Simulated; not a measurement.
# Ge2Rb2I6, PBE: a self-consistent calculation at fixed positions

Program: an electronic-structure code (development build), plane waves with its own PAW datasets. The cell is a slab in vacuum. It was generated, and needn't be a real material.

## Input

Lengths are in Å, energies in eV and positions fractional. Keys for the starting density, mixing and convergence are left out.

```yaml
crystal:
  lattice:
    - [6.215134, 0.0, 0.0]
    - [-0.366896, -5.870466, 0.0]
    - [0.0, 0.0, 26.26710606]
  atoms:
    - { symbol: Ge, position: [0.028416, 0.971714, 0.43749957] }
    - { symbol: Ge, position: [0.023542, 0.859003, 0.67423306] }
    - { symbol: Rb, position: [0.50596, 0.424501, 0.32822834] }
    - { symbol: Rb, position: [0.406241, 0.379559, 0.56632768] }
    - { symbol: I, position: [0.035444, 0.938916, 0.32359865] }
    - { symbol: I, position: [0.934394, 0.89787, 0.55551324] }
    - { symbol: I, position: [0.991578, 0.471839, 0.4484745] }
    - { symbol: I, position: [0.946953, 0.403041, 0.67387322] }
    - { symbol: I, position: [0.465669, 0.959541, 0.44694478] }
    - { symbol: I, position: [0.410699, 0.928466, 0.67640135] }
kpoints:
  mp_grid: { grid: [3, 3, 1], shift: [0.0, 0.0, 0.0] }
magnetization:
  spin_polarized: false
scf:
  occupations: { method: fermi_dirac }
  lower_state_search: "off"
hamiltonian:
  pseudopotentials: { kind: paw }
  xc: pbe
efield:
  axis: 3
  dipole_correction: true
basis:
  ecutwfc: 420
```

## Result

- Free energy: -60209.1715 eV per cell, -6020.9171 eV per atom (its zero depends on the PAW datasets)
- Energy extrapolated to zero smearing: -60209.1714 eV per cell
- Valence electrons: 148
- k-points at the start of the run: 5
- Spin: not polarised

Electrons near each atom are the smooth valence density's integral over a sphere (radii in Å: Ge 1.40, Rb 1.40, I 1.40). The spheres may overlap, only waves up to 11 Å⁻¹ are summed, and the values aren't ionic charges.

| Atom | Electrons |
|---|---|
| Ge 1 | 12.47 |
| Ge 2 | 12.70 |
| Rb 3 | 7.41 |
| Rb 4 | 7.42 |
| I 5 | 15.08 |
| I 6 | 15.07 |
| I 7 | 15.07 |
| I 8 | 15.10 |
| I 9 | 15.08 |
| I 10 | 15.17 |

Long-wave Fourier components of the smooth valence density, as the integral over the cell of the density times exp(-iG·r), in electrons:

| h k l | d, Å | Re | Im |
|---|---|---|---|
| 0 0 1 | 26.267 | -102 | 12.7 |
| 0 0 2 | 13.134 | 12.2 | -4.53 |
| 0 0 3 | 8.756 | 34.8 | -20.7 |
| 0 0 4 | 6.567 | -10.8 | 38.9 |
| 1 0 0 | 6.203 | 41.7 | -10.5 |
| 1 0 1 | 6.037 | -29.1 | 8.57 |
| 1 0 -1 | 6.037 | -28.2 | 2.87 |
| 0 1 0 | 5.870 | 34.9 | 17.1 |
| 0 1 1 | 5.729 | -28.6 | -12.7 |
| 0 1 -1 | 5.729 | -19.9 | -9.57 |
| 1 0 2 | 5.609 | 5.44 | 1.80 |
| 1 0 -2 | 5.609 | 0.36 | 4.78 |
| 0 1 2 | 5.359 | 7.39 | 3.25 |
| 0 1 -2 | 5.359 | -0.65 | -3.64 |

This state isn't known to be the ground state.
